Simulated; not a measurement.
# CdPd3NRu2O4, r2SCAN: a self-consistent calculation at fixed positions

Program: an electronic-structure code (development build), plane waves with its own PAW datasets. The cell is a stack of two films. It was generated, and needn't be a real material.

## Input

Lengths are in Å, energies in eV and positions fractional. Keys for the starting density, mixing and convergence are left out.

```yaml
crystal:
  lattice:
    - [4.360582, 0.002606, -0.067721]
    - [0.002606, 4.363674, 0.019697]
    - [-0.127478, 0.037079, 8.204719]
  atoms:
    - { symbol: Cd, position: [0.480101, 0.511593, 0.339808], spin: 0.0 }
    - { symbol: Pd, position: [0.39855, 0.887665, 0.141598], spin: 1.0 }
    - { symbol: Pd, position: [0.970199, 0.404263, 0.125772], spin: 1.0 }
    - { symbol: Pd, position: [0.913163, 0.007337, 0.355552], spin: 1.0 }
    - { symbol: "N", position: [0.971886, 0.892766, 0.114388], spin: 0.0 }
    - { symbol: Ru, position: [0.913655, 0.679772, 0.848302], spin: 2.0 }
    - { symbol: Ru, position: [0.455286, 0.214477, 0.611379], spin: 2.0 }
    - { symbol: O, position: [0.222917, 0.915836, 0.829459], spin: 0.0 }
    - { symbol: O, position: [0.097264, 0.44946, 0.613638], spin: 0.0 }
    - { symbol: O, position: [0.674844, 0.309378, 0.838352], spin: 0.0 }
    - { symbol: O, position: [0.788285, 0.74358, 0.617012], spin: 0.0 }
kpoints:
  mp_grid: { grid: [4, 4, 3], shift: [0.5, 0.5, 0.5] }
magnetization:
  spin_polarized: true
scf:
  occupations: { method: fermi_dirac }
hamiltonian:
  pseudopotentials: { kind: paw }
  xc: r2scan
basis:
  ecutwfc: 500
```

## Result

- Free energy: -43652.5529 eV per cell, -3968.4139 eV per atom (its zero depends on the PAW datasets)
- Energy extrapolated to zero smearing: -43652.4534 eV per cell
- Valence electrons: 135
- k-points at the start of the run: 24
- Spin: collinear
- Total spin moment of the cell: about 0.9 μB

Electrons near each atom are the smooth valence density's integral over a sphere (radii in Å: Cd 1.40, Pd 1.40, N 1.02, Ru 1.40, O 0.95). The spheres may overlap, only waves up to 11 Å⁻¹ are summed, and the values aren't ionic charges. The spin moments are the program's own, from other spheres that don't overlap.

| Atom | Electrons | Spin moment, μB |
|---|---|---|
| Cd 1 | 18.98 | 0.00 |
| Pd 2 | 17.61 | -0.01 |
| Pd 3 | 17.39 | -0.02 |
| Pd 4 | 17.28 | 0.01 |
| N 5 | 4.88 | 0.00 |
| Ru 6 | 15.78 | -0.67 |
| Ru 7 | 14.93 | 1.45 |
| O 8 | 5.70 | -0.08 |
| O 9 | 5.56 | 0.18 |
| O 10 | 5.59 | 0.04 |
| O 11 | 5.53 | -0.20 |

Long-wave Fourier components of the smooth valence density, as its integral over the cell times exp(-iG·r), in electrons:

| h k l | d, Å | Re | Im |
|---|---|---|---|
| 0 0 1 | 8.201 | 0.04 | -18.2 |
| 0 1 0 | 4.364 | -4.62 | 4.61 |
| 1 0 0 | 4.359 | 5.49 | 4.73 |
| 0 0 2 | 4.101 | -18.5 | -5.46 |
| 1 0 -1 | 3.900 | 19.6 | -5.17 |
| 0 1 1 | 3.867 | 2.44 | 9.35 |
| 0 1 -1 | 3.838 | -0.85 | 15.5 |
| 1 0 1 | 3.800 | 12.0 | 1.63 |
| 1 1 0 | 3.086 | 1.27 | 2.10 |
| 1 -1 0 | 3.082 | 2.13 | -11.2 |
| 1 0 -2 | 3.034 | 16.4 | -3.67 |
| 0 1 2 | 3.002 | -8.63 | -7.29 |
| 0 1 -2 | 2.975 | 10.8 | -2.94 |
| 1 0 2 | 2.942 | -11.1 | 2.25 |

This state isn't known to be the ground state.
